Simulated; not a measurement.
# SbSe4ErNa2, PBE: a self-consistent calculation at fixed positions

Program: an electronic-structure code (development build), plane waves with its own PAW datasets. The cell is a crystal's, with a point defect. It was generated, and needn't be a real material.

## Input

Lengths are in Å, energies in eV and positions fractional. Keys for the starting density, mixing and convergence are left out.

```yaml
crystal:
  lattice:
    - [-3.816434, 3.826227, 3.708939]
    - [3.724235, -3.78438, 3.574892]
    - [3.746697, 3.714642, -3.667091]
  atoms:
    - { symbol: Sb, position: [0.973329, 0.988811, 0.96934] }
    - { symbol: Se, position: [0.357271, 0.353972, 0.377674] }
    - { symbol: Se, position: [0.595445, 0.960226, 0.987452] }
    - { symbol: Se, position: [0.006128, 0.992021, 0.612486] }
    - { symbol: Se, position: [0.978365, 0.643938, 0.991339] }
    - { symbol: Er, position: [0.034239, 0.534045, 0.538443] }
    - { symbol: Na, position: [0.489911, 0.003539, 0.523848] }
    - { symbol: Na, position: [0.481644, 0.466446, 0.954987] }
kpoints:
  mp_grid: { grid: [4, 4, 4], shift: [0.0, 0.0, 0.5] }
magnetization:
  spin_polarized: false
scf:
  occupations: { method: fermi_dirac }
  lower_state_search: "off"
hamiltonian:
  pseudopotentials: { kind: paw }
  xc: pbe
basis:
  ecutwfc: 420
```

## Result

- Free energy: -43424.8310 eV per cell, -5428.1039 eV per atom (its zero depends on the PAW datasets)
- Energy extrapolated to zero smearing: -43424.5166 eV per cell
- Valence electrons: 119
- k-points at the start of the run: 32
- Spin: not polarised

Electrons near each atom are the smooth valence density's integral over a sphere (radii in Å: Sb 1.40, Se 1.40, Er 1.40, Na 1.40). The spheres may overlap, only waves up to 11 Å⁻¹ are summed, and the values aren't ionic charges.

| Atom | Electrons |
|---|---|
| Sb 1 | 13.53 |
| Se 2 | 15.09 |
| Se 3 | 15.11 |
| Se 4 | 15.18 |
| Se 5 | 15.28 |
| Er 6 | 19.98 |
| Na 7 | 8.23 |
| Na 8 | 8.26 |

Long-wave Fourier components of the smooth valence density, as its integral over the cell times exp(-iG·r), in electrons:

| h k l | d, Å | Re | Im |
|---|---|---|---|
| 1 -1 0 | 5.355 | 5.12 | -3.32 |
| 1 0 -1 | 5.280 | -0.63 | 5.24 |
| 1 0 0 | 5.267 | 22.1 | -5.10 |
| 0 0 1 | 5.258 | 0.82 | 11.4 |
| 0 1 -1 | 5.209 | 24.5 | 4.89 |
| 0 1 0 | 5.150 | 4.40 | 7.02 |
| 1 -1 1 | 3.770 | 7.83 | -2.14 |
| 1 -1 -1 | 3.734 | 6.73 | 3.24 |
| 1 1 -1 | 3.641 | 5.47 | -5.53 |
| 2 -1 0 | 3.099 | -4.96 | -25.0 |
| 2 -1 -1 | 3.091 | 8.32 | -25.3 |
| 1 -2 1 | 3.049 | -13.0 | 28.2 |
| 2 0 -1 | 3.047 | -6.13 | -22.4 |
| 1 0 -2 | 3.042 | 7.01 | 27.9 |

This state isn't known to be the ground state.
